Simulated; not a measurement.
# CeIn5Co, PBE +U: a self-consistent calculation at fixed positions

Program: an electronic-structure code (development build), plane waves with its own PAW datasets. The cell is strained, with displaced atoms. It was generated, and needn't be a real material.

## Input

Lengths are in Å, energies in eV and positions fractional. Keys for the starting density, mixing and convergence are left out.

```yaml
crystal:
  lattice:
    - [4.445254, 0.036218, 0.020942]
    - [0.036218, 4.5227, 0.040887]
    - [0.034319, 0.067005, 7.50285]
  atoms:
    - { symbol: Ce, position: [0.985988, 0.021758, 0.005574], spin: 1.0 }
    - { symbol: In, position: [0.97284, 0.509584, 0.29048] }
    - { symbol: In, position: [0.546374, 0.974497, 0.311885] }
    - { symbol: In, position: [0.029077, 0.548987, 0.715001] }
    - { symbol: In, position: [0.572126, 0.981559, 0.747839] }
    - { symbol: Co, position: [0.031287, 0.004789, 0.497063], spin: -3.0 }
    - { symbol: In, position: [0.433059, 0.512322, 0.936838] }
kpoints:
  mp_grid: { grid: [4, 4, 3], shift: [0.5, 0.0, 0.5] }
magnetization:
  spin_polarized: true
scf:
  occupations: { method: methfessel_paxton, width: 0.2349 }
hamiltonian:
  pseudopotentials: { kind: paw }
  xc: pbe
  hubbard:
    projectors: all-electron-ortho-atomic
    sites:
      - { species: Ce, l: f, u: 6.71, j: 0.45 }
      - { species: Co, l: d, u: 7.76, j: 0.42 }
basis:
  ecutwfc: 420
```

## Result

- Free energy: -39685.5837 eV per cell, -5669.3691 eV per atom (its zero depends on the PAW datasets)
- Energy extrapolated to zero smearing: -39685.5848 eV per cell
- Valence electrons: 94
- k-points at the start of the run: 24
- Spin: collinear
- Total spin moment of the cell: about -1.0 μB

Electrons near each atom are the smooth valence density's integral over a sphere (radii in Å: Ce 1.40, In 1.40, Co 1.39). The spheres may overlap, only waves up to 11 Å⁻¹ are summed, and the values aren't ionic charges. The spin moments are the program's own, from other spheres that don't overlap.

| Atom | Electrons | Spin moment, μB |
|---|---|---|
| Ce 1 | 9.62 | 0.96 |
| In 2 | 11.56 | 0.00 |
| In 3 | 11.62 | 0.00 |
| In 4 | 11.75 | 0.00 |
| In 5 | 11.79 | 0.00 |
| Co 6 | 16.46 | -1.92 |
| In 7 | 11.83 | -0.01 |

Long-wave Fourier components of the smooth valence density, as its integral over the cell times exp(-iG·r), in electrons:

| h k l | d, Å | Re | Im |
|---|---|---|---|
| 0 0 1 | 7.502 | -5.25 | 4.81 |
| 0 1 0 | 4.522 | 12.7 | 5.62 |
| 1 0 0 | 4.445 | 14.0 | 0.80 |
| 0 1 1 | 3.904 | -17.5 | -4.09 |
| 0 1 -1 | 3.842 | -13.1 | 1.80 |
| 1 0 1 | 3.839 | -12.8 | -4.90 |
| 1 0 -1 | 3.809 | -18.6 | 2.55 |
| 0 0 2 | 3.751 | -4.78 | 13.0 |
| 1 1 0 | 3.196 | -5.13 | 6.12 |
| 1 -1 0 | 3.145 | -4.71 | 7.62 |
| 1 1 1 | 2.960 | -1.96 | 6.88 |
| 1 1 -1 | 2.920 | 11.5 | 1.07 |
| 0 1 2 | 2.913 | 11.2 | -5.36 |
| 1 -1 -1 | 2.906 | 6.94 | 3.78 |

This state isn't known to be the ground state. An open f shell has many self-consistent states, and a run often ends in a higher one.
